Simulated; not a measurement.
# Pd2SnGd, a composed functional: a self-consistent calculation at fixed positions

Program: an electronic-structure code (development build), plane waves with its own PAW datasets. The cell is a known structure type with other elements put in, at an estimated volume. It was generated, and needn't be a real material.

## Input

Lengths are in Å, energies in eV and positions fractional. Keys for the starting density, mixing and convergence are left out.

```yaml
crystal:
  lattice:
    - [0.0, 3.432484, 3.432484]
    - [3.432484, 0.0, 3.432484]
    - [3.432484, 3.432484, 0.0]
  atoms:
    - { symbol: Pd, position: [0.25, 0.25, 0.25] }
    - { symbol: Pd, position: [0.75, 0.75, 0.75] }
    - { symbol: Sn, position: [0.5, 0.5, 0.5] }
    - { symbol: Gd, position: [0.0, 0.0, 0.0] }
kpoints:
  mp_grid: { grid: [3, 3, 3], shift: [0, 0, 0] }
magnetization:
  spin_polarized: false
scf:
  occupations: { method: cold, width: 0.0821 }
hamiltonian:
  pseudopotentials: { kind: paw }
  xc:
    exchange: pbe
    correlation: pbe
    exx: { coeff: 0.195, omega: 0.111 }
basis:
  ecutwfc: 420
```

## Result

The hybrid ran on the mesh above. Its free energy and density were then corrected to a 5×5×5 mesh, by adding the change that a PBE run showed between the two meshes.

- Free energy: -29305.4426 eV per cell, -7326.3607 eV per atom (its zero depends on the PAW datasets)
- Valence electrons: 68
- Spin: not polarised

Electrons near each atom are the smooth valence density's integral over a sphere (radii in Å: Pd 1.40, Sn 1.40, Gd 1.40). The spheres may overlap, only waves up to 11 Å⁻¹ are summed, and the values aren't ionic charges.

| Atom | Electrons |
|---|---|
| Pd 1 | 17.29 |
| Pd 2 | 17.29 |
| Sn 3 | 12.22 |
| Gd 4 | 15.96 |

Long-wave Fourier components of the smooth valence density, as the integral over the cell of the density times exp(-iG·r), in electrons:

| h k l | d, Å | Re | Im |
|---|---|---|---|
| 0 0 1 | 3.963 | 2.90 | 0.00 |
| 0 1 0 | 3.963 | 2.90 | 0.00 |
| 1 0 0 | 3.963 | 2.90 | 0.00 |
| 1 1 1 | 3.963 | 2.90 | 0.00 |
| 0 1 1 | 3.433 | -4.96 | 0.00 |
| 1 0 1 | 3.433 | -4.96 | 0.00 |
| 1 1 0 | 3.433 | -4.96 | 0.00 |
| 0 1 -1 | 2.427 | 34.3 | 0.00 |
| 1 0 -1 | 2.427 | 34.3 | 0.00 |
| 1 1 2 | 2.427 | 34.3 | 0.00 |
| 1 2 1 | 2.427 | 34.3 | 0.00 |
| 1 -1 0 | 2.427 | 34.3 | 0.00 |
| 2 1 1 | 2.427 | 34.3 | 0.00 |
| 0 1 2 | 2.070 | 1.60 | 0.00 |

This state isn't known to be the ground state. Spin polarisation was switched off, and a magnetic state may lie much lower.
